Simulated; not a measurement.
# Fe2, PBE: a self-consistent calculation at fixed positions

Program: an electronic-structure code (development build), plane waves with its own PAW datasets. The cell is a known structure type with other elements put in, at an estimated volume. It was generated, and needn't be a real material.

## Input

Lengths are in Å, energies in eV and positions fractional. Keys for the starting density, mixing and convergence are left out.

```yaml
crystal:
  lattice:
    - [2.53909269, -0.01537925, 0.06992156]
    - [-1.22263095, 2.24625794, 0.04555296]
    - [-0.13340572, -0.0109339, 4.09660607]
  atoms:
    - { symbol: Fe, position: [0.328118933, 0.681525015, 0.231577486], spin: 3.61, spin_axis: [0.0, 0.0, 1.0] }
    - { symbol: Fe, position: [0.672075071, 0.302193358, 0.740281343], spin: 3.61, spin_axis: [0.55172, 0.0, 0.83403] }
kpoints:
  mp_grid: { grid: [8, 8, 5], shift: [0.0, 0.5, 0.0] }
magnetization:
  noncollinear: true
  spin_orbit: false
scf:
  occupations: { method: gaussian, width: 0.0844 }
hamiltonian:
  pseudopotentials: { kind: paw }
  xc: pbe
basis:
  ecutwfc: 420
```

## Result

The moments were held by a constraint that the input above leaves out: spin_locking {"lock_directions": true}.

- Free energy: -8960.5246 eV per cell, -4480.2623 eV per atom (its zero depends on the PAW datasets)
- Energy extrapolated to zero smearing: -8960.5194 eV per cell
- Valence electrons: 32
- k-points at the start of the run: 160
- Spin: spinor wavefunctions
- Total spin moment of the cell: about (1.3, 0.0, 4.4) μB

Electrons near each atom are the smooth valence density's integral over a sphere (radii in Å: Fe 1.40). The spheres may overlap, only waves up to 11 Å⁻¹ are summed, and the values aren't ionic charges. The spin moments are the program's own, under a smooth weight round each atom that overlaps its neighbours', so an atom can show some of a neighbour's spin and they needn't add up to the total.

| Atom | Electrons | Spin moment (x, y, z), μB |
|---|---|---|
| Fe 1 | 15.96 | 0.01, 0.00, 2.38 |
| Fe 2 | 15.96 | 1.30, 0.00, 1.99 |

Long-wave Fourier components of the smooth valence density, as its integral over the cell times exp(-iG·r), in electrons:

| h k l | d, Å | Re | Im |
|---|---|---|---|
| 0 0 1 | 4.097 | 0.72 | 0.06 |
| 0 1 0 | 2.239 | -6.86 | -0.35 |
| 1 0 0 | 2.224 | -8.69 | 0.01 |
| 1 -1 0 | 2.194 | -11.8 | 0.61 |
| 0 0 2 | 2.048 | -16.8 | -3.00 |
| 0 1 1 | 1.992 | 15.1 | 2.13 |
| 1 0 1 | 1.964 | -14.6 | -1.29 |
| 1 -1 -1 | 1.951 | -12.6 | 1.78 |
| 1 0 -1 | 1.946 | 14.1 | -1.25 |
| 0 1 -1 | 1.938 | -15.2 | 0.57 |
| 1 -1 1 | 1.918 | 11.9 | 0.44 |
| 0 1 2 | 1.536 | 5.04 | 1.17 |
| 1 0 2 | 1.515 | 5.02 | 0.89 |
| 1 -1 -2 | 1.513 | 7.06 | -1.64 |
